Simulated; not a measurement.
# Yb4Cd2Sb4, a composed functional: a self-consistent calculation at fixed positions

Program: an electronic-structure code (development build), plane waves with its own PAW datasets. The cell is strained, with displaced atoms. It was generated, and needn't be a real material.

## Input

Lengths are in Å, energies in eV and positions fractional. Keys for the starting density, mixing and convergence are left out.

```yaml
crystal:
  lattice:
    - [4.551329, 0.015572, 0.007797]
    - [2.2463, -8.62929, 0.020965]
    - [-0.012118, 0.014066, -7.129555]
  atoms:
    - { symbol: Yb, position: [0.294974, 0.404343, 0.511193] }
    - { symbol: Yb, position: [0.584051, 0.617906, 0.940282] }
    - { symbol: Yb, position: [0.460257, 0.027185, 0.778342] }
    - { symbol: Yb, position: [0.529967, 0.94982, 0.223142] }
    - { symbol: Cd, position: [0.110496, 0.781367, 0.658779] }
    - { symbol: Cd, position: [0.918476, 0.189112, 0.123048] }
    - { symbol: Sb, position: [0.007962, 0.875013, 0.017464] }
    - { symbol: Sb, position: [0.996532, 0.140415, 0.535381] }
    - { symbol: Sb, position: [0.3727, 0.372699, 0.972792] }
    - { symbol: Sb, position: [0.696136, 0.641578, 0.482041] }
kpoints:
  mp_grid: { grid: [4, 2, 3], shift: [0.5, 0.0, 0.0] }
magnetization:
  spin_polarized: false
scf:
  occupations: { method: fermi_dirac, width: 0.111 }
  lower_state_search: "off"
hamiltonian:
  pseudopotentials: { kind: paw }
  xc: { exchange: { rpbe: 0.26, b88: 0.74 }, correlation: pbe }
basis:
  ecutwfc: 420
```

## Result

- Free energy: -97846.6874 eV per cell, -9784.6687 eV per atom (its zero depends on the PAW datasets)
- Energy extrapolated to zero smearing: -97846.5416 eV per cell
- Valence electrons: 196
- k-points at the start of the run: 12
- Spin: not polarised

Electrons near each atom are the smooth valence density's integral over a sphere (radii in Å: Yb 1.40, Cd 1.40, Sb 1.40). The spheres may overlap, only waves up to 11 Å⁻¹ are summed, and the values aren't ionic charges.

| Atom | Electrons |
|---|---|
| Yb 1 | 22.01 |
| Yb 2 | 22.15 |
| Yb 3 | 22.16 |
| Yb 4 | 22.22 |
| Cd 5 | 18.88 |
| Cd 6 | 18.79 |
| Sb 7 | 13.48 |
| Sb 8 | 13.26 |
| Sb 9 | 13.26 |
| Sb 10 | 13.22 |

Long-wave Fourier components of the smooth valence density, as its integral over the cell times exp(-iG·r), in electrons:

| h k l | d, Å | Re | Im |
|---|---|---|---|
| 0 1 0 | 8.637 | 19.4 | 6.54 |
| 0 0 1 | 7.130 | 9.48 | 14.5 |
| 0 1 -1 | 5.509 | 27.3 | 11.9 |
| 0 1 1 | 5.487 | -1.44 | -3.49 |
| 1 0 0 | 4.409 | -22.7 | -10.4 |
| 1 1 0 | 4.394 | -4.14 | -3.44 |
| 0 2 0 | 4.318 | 11.3 | -0.82 |
| 1 0 -1 | 3.753 | -37.9 | 23.8 |
| 1 1 -1 | 3.748 | 23.4 | -16.8 |
| 1 0 1 | 3.746 | 5.11 | 13.5 |
| 1 1 1 | 3.733 | 2.24 | -7.92 |
| 0 2 -1 | 3.700 | -6.33 | -2.14 |
| 0 2 1 | 3.687 | 14.5 | -4.01 |
| 1 -1 0 | 3.582 | 23.2 | 15.3 |

This state isn't known to be the ground state.
